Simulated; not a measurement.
# Mn2Cr4S8, a composed functional: a self-consistent calculation at fixed positions

Program: an electronic-structure code (development build), plane waves with its own PAW datasets. The cell is disordered. It was generated, and needn't be a real material.

## Input

Lengths are in Å, energies in eV and positions fractional. Keys for the starting density, mixing and convergence are left out.

```yaml
crystal:
  lattice:
    - [5.060528, -0.003709, 0.469927]
    - [-0.805283, 7.330649, -0.909258]
    - [-0.865613, -1.210105, 7.675066]
  atoms:
    - { symbol: Mn, position: [0.450623, 0.765413, 0.978782] }
    - { symbol: Mn, position: [0.274016, 0.296445, 0.189217] }
    - { symbol: Cr, position: [0.13229, 0.013353, 0.838793] }
    - { symbol: Cr, position: [0.304919, 0.061649, 0.447172] }
    - { symbol: Cr, position: [0.027817, 0.45501, 0.707501] }
    - { symbol: Cr, position: [0.483455, 0.765772, 0.603849] }
    - { symbol: S, position: [0.752688, 0.175076, 0.057928] }
    - { symbol: S, position: [0.02455, 0.602529, 0.404084] }
    - { symbol: S, position: [0.862793, 0.936728, 0.221737] }
    - { symbol: S, position: [0.731608, 0.300277, 0.390861] }
    - { symbol: S, position: [0.81179, 0.081557, 0.581783] }
    - { symbol: S, position: [0.594234, 0.636937, 0.257124] }
    - { symbol: S, position: [0.973157, 0.530646, 0.068794] }
    - { symbol: S, position: [0.481433, 0.357975, 0.847856] }
kpoints:
  mp_grid: { grid: [4, 3, 3], shift: [0.5, 0.0, 0.0] }
magnetization:
  spin_polarized: false
scf:
  occupations: { method: fermi_dirac }
  lower_state_search: "off"
hamiltonian:
  pseudopotentials: { kind: paw }
  xc:
    exchange: { pbe: { weight: 1.0, kappa: 0.885, mu: 0.2447 } }
    correlation: lyp
basis:
  ecutwfc: 420
```

## Result

- Free energy: -28619.2766 eV per cell, -2044.2340 eV per atom (its zero depends on the PAW datasets)
- Energy extrapolated to zero smearing: -28618.6709 eV per cell
- Valence electrons: 134
- k-points at the start of the run: 18
- Spin: not polarised

Electrons near each atom are the smooth valence density's integral over a sphere (radii in Å: Mn 1.40, Cr 1.40, S 1.32). The spheres may overlap, only waves up to 11 Å⁻¹ are summed, and the values aren't ionic charges.

| Atom | Electrons |
|---|---|
| Mn 1 | 13.86 |
| Mn 2 | 13.93 |
| Cr 3 | 12.71 |
| Cr 4 | 12.76 |
| Cr 5 | 12.71 |
| Cr 6 | 12.76 |
| S 7 | 5.11 |
| S 8 | 5.15 |
| S 9 | 5.12 |
| S 10 | 5.19 |
| S 11 | 5.20 |
| S 12 | 5.19 |
| S 13 | 5.12 |
| S 14 | 5.05 |

Long-wave Fourier components of the smooth valence density, as the integral over the cell of the density times exp(-iG·r), in electrons:

| h k l | d, Å | Re | Im |
|---|---|---|---|
| 0 0 1 | 7.537 | 0.46 | 2.18 |
| 0 1 0 | 7.113 | 5.16 | -2.24 |
| 0 1 -1 | 6.032 | 6.40 | -1.02 |
| 1 0 0 | 5.039 | -5.64 | -21.7 |
| 0 1 1 | 4.600 | -15.2 | 3.75 |
| 1 -1 0 | 4.388 | -1.06 | 11.1 |
| 1 0 -1 | 4.295 | -4.03 | -8.74 |
| 1 0 1 | 4.090 | 1.86 | 3.80 |
| 1 -1 1 | 4.002 | 2.08 | -7.43 |
| 1 1 0 | 3.881 | -12.3 | -26.0 |
| 0 1 -2 | 3.769 | 12.7 | 2.03 |
| 0 0 2 | 3.768 | 0.88 | -3.37 |
| 1 1 -1 | 3.745 | -6.85 | -5.93 |
| 1 -1 -1 | 3.612 | 15.8 | 20.2 |

This state isn't known to be the ground state. Spin polarisation was switched off, and a magnetic state may lie much lower.
